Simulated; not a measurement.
# Si2As2Ta2, PBE: a self-consistent calculation at fixed positions

Program: an electronic-structure code (development build), plane waves with its own PAW datasets. The cell is strained, with displaced atoms. It was generated, and needn't be a real material.

## Input

Lengths are in Å, energies in eV and positions fractional. Keys for the starting density, mixing and convergence are left out.

```yaml
crystal:
  lattice:
    - [3.652698, 0.033162, -0.105457]
    - [0.033162, 3.564876, -0.088278]
    - [-0.236803, -0.198228, 7.977757]
  atoms:
    - { symbol: Si, position: [0.994609, 0.022023, 0.015652] }
    - { symbol: Si, position: [0.481048, 0.504931, 0.007121] }
    - { symbol: As, position: [0.493361, 0.9834, 0.608034] }
    - { symbol: As, position: [0.984611, 0.491433, 0.40099] }
    - { symbol: Ta, position: [0.534371, 0.051659, 0.26229] }
    - { symbol: Ta, position: [0.957226, 0.513969, 0.747503] }
kpoints:
  mp_grid: { grid: [5, 5, 3], shift: [0.5, 0.5, 0.5] }
magnetization:
  spin_polarized: false
scf:
  occupations: { method: fermi_dirac }
  lower_state_search: "off"
hamiltonian:
  pseudopotentials: { kind: paw }
  xc: pbe
basis:
  ecutwfc: 420
```

## Result

- Free energy: -30850.5777 eV per cell, -5141.7629 eV per atom (its zero depends on the PAW datasets)
- Energy extrapolated to zero smearing: -30850.5545 eV per cell
- Valence electrons: 64
- k-points at the start of the run: 38
- Spin: not polarised

Electrons near each atom are the smooth valence density's integral over a sphere (radii in Å: Si 1.40, As 1.40, Ta 1.40). The spheres may overlap, only waves up to 11 Å⁻¹ are summed, and the values aren't ionic charges.

| Atom | Electrons |
|---|---|
| Si 1 | 3.61 |
| Si 2 | 3.61 |
| As 3 | 14.20 |
| As 4 | 14.26 |
| Ta 5 | 11.27 |
| Ta 6 | 11.14 |

Long-wave Fourier components of the smooth valence density, as its integral over the cell times exp(-iG·r), in electrons:

| h k l | d, Å | Re | Im |
|---|---|---|---|
| 0 0 1 | 7.960 | -16.7 | 0.18 |
| 0 0 2 | 3.980 | -6.99 | 0.14 |
| 1 0 0 | 3.648 | -0.15 | 4.36 |
| 0 1 0 | 3.561 | -0.42 | -1.45 |
| 1 0 -1 | 3.391 | -0.40 | -2.13 |
| 0 1 -1 | 3.312 | 4.02 | 0.97 |
| 1 0 1 | 3.246 | 0.61 | 0.25 |
| 0 1 1 | 3.193 | -3.93 | -1.40 |
| 1 0 -2 | 2.770 | 2.46 | -19.9 |
| 0 1 -2 | 2.721 | -2.44 | 18.4 |
| 0 0 3 | 2.654 | 9.58 | -0.99 |
| 1 0 2 | 2.615 | -0.33 | 14.0 |
| 0 1 2 | 2.592 | 0.94 | -15.3 |
| 1 1 0 | 2.569 | -26.3 | -0.84 |

This state isn't known to be the ground state.
